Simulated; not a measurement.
# Zr4Ga6, r2SCAN: a self-consistent calculation at fixed positions

Program: an electronic-structure code (development build), plane waves with its own PAW datasets. The cell is disordered. It was generated, and needn't be a real material.

## Input

Lengths are in Å, energies in eV and positions fractional. Keys for the starting density, mixing and convergence are left out.

```yaml
crystal:
  lattice:
    - [5.673101, 0.762444, -1.324828]
    - [0.562118, 5.90889, -0.135421]
    - [0.271476, 0.223707, 5.451123]
  atoms:
    - { symbol: Zr, position: [0.68699, 0.181336, 0.072377] }
    - { symbol: Zr, position: [0.465882, 0.778767, 0.146094] }
    - { symbol: Zr, position: [0.4542, 0.202997, 0.521887] }
    - { symbol: Zr, position: [0.721191, 0.558976, 0.714987] }
    - { symbol: Ga, position: [0.074295, 0.175855, 0.795773] }
    - { symbol: Ga, position: [0.287603, 0.838289, 0.646287] }
    - { symbol: Ga, position: [0.000424, 0.797754, 0.989145] }
    - { symbol: Ga, position: [0.270447, 0.486292, 0.852262] }
    - { symbol: Ga, position: [0.066635, 0.372323, 0.168744] }
    - { symbol: Ga, position: [0.978572, 0.699722, 0.407274] }
kpoints:
  mp_grid: { grid: [3, 3, 4], shift: [0.5, 0.0, 0.0] }
magnetization:
  spin_polarized: false
scf:
  occupations: { method: fermi_dirac }
  lower_state_search: "off"
hamiltonian:
  pseudopotentials: { kind: paw }
  xc: r2scan
basis:
  ecutwfc: 500
```

## Result

- Free energy: -39520.4165 eV per cell, -3952.0416 eV per atom (its zero depends on the PAW datasets)
- Energy extrapolated to zero smearing: -39520.3307 eV per cell
- Valence electrons: 126
- k-points at the start of the run: 19
- Spin: not polarised

Electrons near each atom are the smooth valence density's integral over a sphere (radii in Å: Zr 1.40, Ga 1.40). The spheres may overlap, only waves up to 11 Å⁻¹ are summed, and the values aren't ionic charges.

| Atom | Electrons |
|---|---|
| Zr 1 | 10.15 |
| Zr 2 | 10.05 |
| Zr 3 | 10.09 |
| Zr 4 | 10.24 |
| Ga 5 | 12.47 |
| Ga 6 | 12.61 |
| Ga 7 | 12.62 |
| Ga 8 | 12.71 |
| Ga 9 | 12.50 |
| Ga 10 | 12.37 |

Long-wave Fourier components of the smooth valence density, as its integral over the cell times exp(-iG·r), in electrons:

| h k l | d, Å | Re | Im |
|---|---|---|---|
| 0 1 0 | 5.772 | -8.94 | 7.23 |
| 1 0 0 | 5.629 | 15.6 | -17.4 |
| 0 0 1 | 5.370 | 13.4 | 12.6 |
| 1 1 0 | 4.601 | -3.72 | 4.80 |
| 1 0 -1 | 4.294 | -2.30 | 3.89 |
| 0 1 1 | 4.064 | -0.78 | -6.05 |
| 0 1 -1 | 3.812 | -4.89 | -5.19 |
| 1 1 -1 | 3.676 | -4.15 | -8.83 |
| 1 -1 0 | 3.629 | -7.81 | -3.91 |
| 1 0 1 | 3.575 | 21.7 | -1.47 |
| 1 1 1 | 3.337 | 16.8 | 16.0 |
| 1 -1 -1 | 3.254 | -0.42 | 9.71 |
| 0 2 0 | 2.886 | -24.8 | 1.96 |
| 1 2 0 | 2.852 | 7.81 | 2.65 |

This state isn't known to be the ground state.
